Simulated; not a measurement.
# H4La4S4Rb2, r2SCAN: a self-consistent calculation at fixed positions

Program: an electronic-structure code (development build), plane waves with its own PAW datasets. The cell is a stack of two films. It was generated, and needn't be a real material.

## Input

Lengths are in Å, energies in eV and positions fractional. Keys for the starting density, mixing and convergence are left out.

```yaml
crystal:
  lattice:
    - [4.238918, 0.021742, -0.152472]
    - [2.100628, -3.600482, -0.15431]
    - [-0.837531, 0.495206, 22.548734]
  atoms:
    - { symbol: H, position: [0.769345, 0.640069, 0.095223] }
    - { symbol: H, position: [0.17266, 0.923789, 0.232087] }
    - { symbol: H, position: [0.121318, 0.965209, 0.030872] }
    - { symbol: H, position: [0.458399, 0.325016, 0.17091] }
    - { symbol: La, position: [0.374817, 0.301331, 0.079155] }
    - { symbol: La, position: [0.701701, 0.627987, 0.209636] }
    - { symbol: La, position: [0.180548, 0.585875, 0.49747] }
    - { symbol: La, position: [0.615283, 0.847511, 0.866597] }
    - { symbol: S, position: [0.552805, 0.898962, 0.575175] }
    - { symbol: S, position: [0.931741, 0.268302, 0.930979] }
    - { symbol: S, position: [0.872945, 0.245679, 0.425867] }
    - { symbol: S, position: [0.195232, 0.577934, 0.791562] }
    - { symbol: Rb, position: [0.563969, 0.859957, 0.335894] }
    - { symbol: Rb, position: [0.887882, 0.247547, 0.684922] }
kpoints:
  mp_grid: { grid: [5, 5, 1], shift: [0.0, 0.0, 0.0] }
magnetization:
  spin_polarized: false
scf:
  occupations: { method: cold, width: 0.2351 }
  lower_state_search: "off"
hamiltonian:
  pseudopotentials: { kind: paw }
  xc: r2scan
basis:
  ecutwfc: 500
```

## Result

- Free energy: -35318.6140 eV per cell, -2522.7581 eV per atom (its zero depends on the PAW datasets)
- Energy extrapolated to zero smearing: -35318.6306 eV per cell
- Valence electrons: 90
- k-points at the start of the run: 13
- Spin: not polarised

Electrons near each atom are the smooth valence density's integral over a sphere (radii in Å: H 0.66, La 1.40, S 1.32, Rb 1.40). The spheres may overlap, only waves up to 11 Å⁻¹ are summed, and the values aren't ionic charges.

| Atom | Electrons |
|---|---|
| H 1 | 0.67 |
| H 2 | 0.68 |
| H 3 | 0.61 |
| H 4 | 0.73 |
| La 5 | 8.13 |
| La 6 | 8.28 |
| La 7 | 8.12 |
| La 8 | 8.20 |
| S 9 | 5.31 |
| S 10 | 5.40 |
| S 11 | 5.43 |
| S 12 | 5.36 |
| Rb 13 | 7.55 |
| Rb 14 | 7.47 |

Long-wave Fourier components of the smooth valence density, as its integral over the cell times exp(-iG·r), in electrons:

| h k l | d, Å | Re | Im |
|---|---|---|---|
| 0 0 1 | 22.488 | -0.68 | -1.48 |
| 0 0 2 | 11.244 | 1.23 | 3.13 |
| 0 0 3 | 7.496 | -11.9 | 0.43 |
| 0 0 4 | 5.622 | -3.91 | 0.14 |
| 0 0 5 | 4.497 | -8.18 | -5.72 |
| 0 0 6 | 3.748 | 0.09 | -10.1 |
| 1 0 0 | 3.670 | -3.82 | 6.49 |
| 1 0 -1 | 3.646 | -4.87 | -8.30 |
| 1 1 -1 | 3.632 | -1.06 | -4.17 |
| 1 1 0 | 3.629 | -8.69 | -6.17 |
| 0 1 0 | 3.609 | -3.29 | 1.85 |
| 1 0 1 | 3.599 | -1.56 | 7.69 |
| 0 1 -1 | 3.588 | -4.82 | -5.63 |
| 1 1 -2 | 3.543 | -2.55 | 9.88 |

This state isn't known to be the ground state.
